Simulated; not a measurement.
# Zn2V4O8, r2SCAN: a self-consistent calculation at fixed positions

Program: an electronic-structure code (development build), plane waves with its own PAW datasets. The cell is a slab in vacuum. It was generated, and needn't be a real material.

## Input

Lengths are in Å, energies in eV and positions fractional. Keys for the starting density, mixing and convergence are left out.

```yaml
crystal:
  lattice:
    - [5.838399, 0.0, 0.0]
    - [2.944148, 5.064795, 0.0]
    - [0.0, 0.0, 20.8643597]
  atoms:
    - { symbol: Zn, position: [0.113037, 0.084682, 0.4554717] }
    - { symbol: Zn, position: [0.41409, 0.418909, 0.49926826] }
    - { symbol: V, position: [0.907971, 0.927619, 0.57471031] }
    - { symbol: V, position: [0.399016, 0.97063, 0.57922982] }
    - { symbol: V, position: [0.754195, 0.779748, 0.46160767] }
    - { symbol: V, position: [0.955542, 0.383769, 0.59260672] }
    - { symbol: O, position: [0.613478, 0.588895, 0.52462481] }
    - { symbol: O, position: [0.434603, 0.95707, 0.40739328] }
    - { symbol: O, position: [0.433808, 0.412952, 0.40980055] }
    - { symbol: O, position: [0.944762, 0.438505, 0.41296175] }
    - { symbol: O, position: [0.072786, 0.629486, 0.53047191] }
    - { symbol: O, position: [0.944679, 0.894765, 0.41657368] }
    - { symbol: O, position: [0.603225, 0.063861, 0.53402305] }
    - { symbol: O, position: [0.066049, 0.106896, 0.52692076] }
kpoints:
  mp_grid: { grid: [4, 4, 1], shift: [0.0, 0.0, 0.0] }
magnetization:
  spin_polarized: false
scf:
  occupations: { method: gaussian, width: 0.118 }
  lower_state_search: "off"
hamiltonian:
  pseudopotentials: { kind: paw }
  xc: r2scan
efield:
  axis: 3
  dipole_correction: true
basis:
  ecutwfc: 500
```

## Result

- Free energy: -22855.1588 eV per cell, -1632.5113 eV per atom (its zero depends on the PAW datasets)
- Energy extrapolated to zero smearing: -22855.0911 eV per cell
- Valence electrons: 124
- k-points at the start of the run: 10
- Spin: not polarised

Electrons near each atom are the smooth valence density's integral over a sphere (radii in Å: Zn 1.40, V 1.40, O 0.95). The spheres may overlap, only waves up to 11 Å⁻¹ are summed, and the values aren't ionic charges.

| Atom | Electrons |
|---|---|
| Zn 1 | 13.25 |
| Zn 2 | 12.20 |
| V 3 | 13.24 |
| V 4 | 12.53 |
| V 5 | 12.73 |
| V 6 | 12.03 |
| O 7 | 5.66 |
| O 8 | 5.48 |
| O 9 | 5.29 |
| O 10 | 5.44 |
| O 11 | 5.80 |
| O 12 | 5.54 |
| O 13 | 5.92 |
| O 14 | 6.05 |

Long-wave Fourier components of the smooth valence density, as the integral over the cell of the density times exp(-iG·r), in electrons:

| h k l | d, Å | Re | Im |
|---|---|---|---|
| 0 0 1 | 20.864 | -113 | 4.15 |
| 0 0 2 | 10.432 | 83.2 | -6.91 |
| 0 0 3 | 6.955 | -44.8 | 7.77 |
| 0 0 4 | 5.216 | 8.72 | -7.10 |
| 1 1 0 | 5.069 | -12.0 | -4.36 |
| 0 1 0 | 5.065 | 14.8 | 0.97 |
| 1 0 0 | 5.048 | 11.6 | 2.74 |
| 1 1 1 | 4.926 | 13.0 | 1.40 |
| 1 1 -1 | 4.926 | 7.03 | 4.44 |
| 0 1 1 | 4.922 | -11.6 | 1.43 |
| 0 1 -1 | 4.922 | -14.8 | -4.06 |
| 1 0 1 | 4.906 | -11.2 | 1.41 |
| 1 0 -1 | 4.906 | -8.26 | -6.30 |
| 1 1 2 | 4.559 | -9.13 | 3.01 |

This state isn't known to be the ground state.
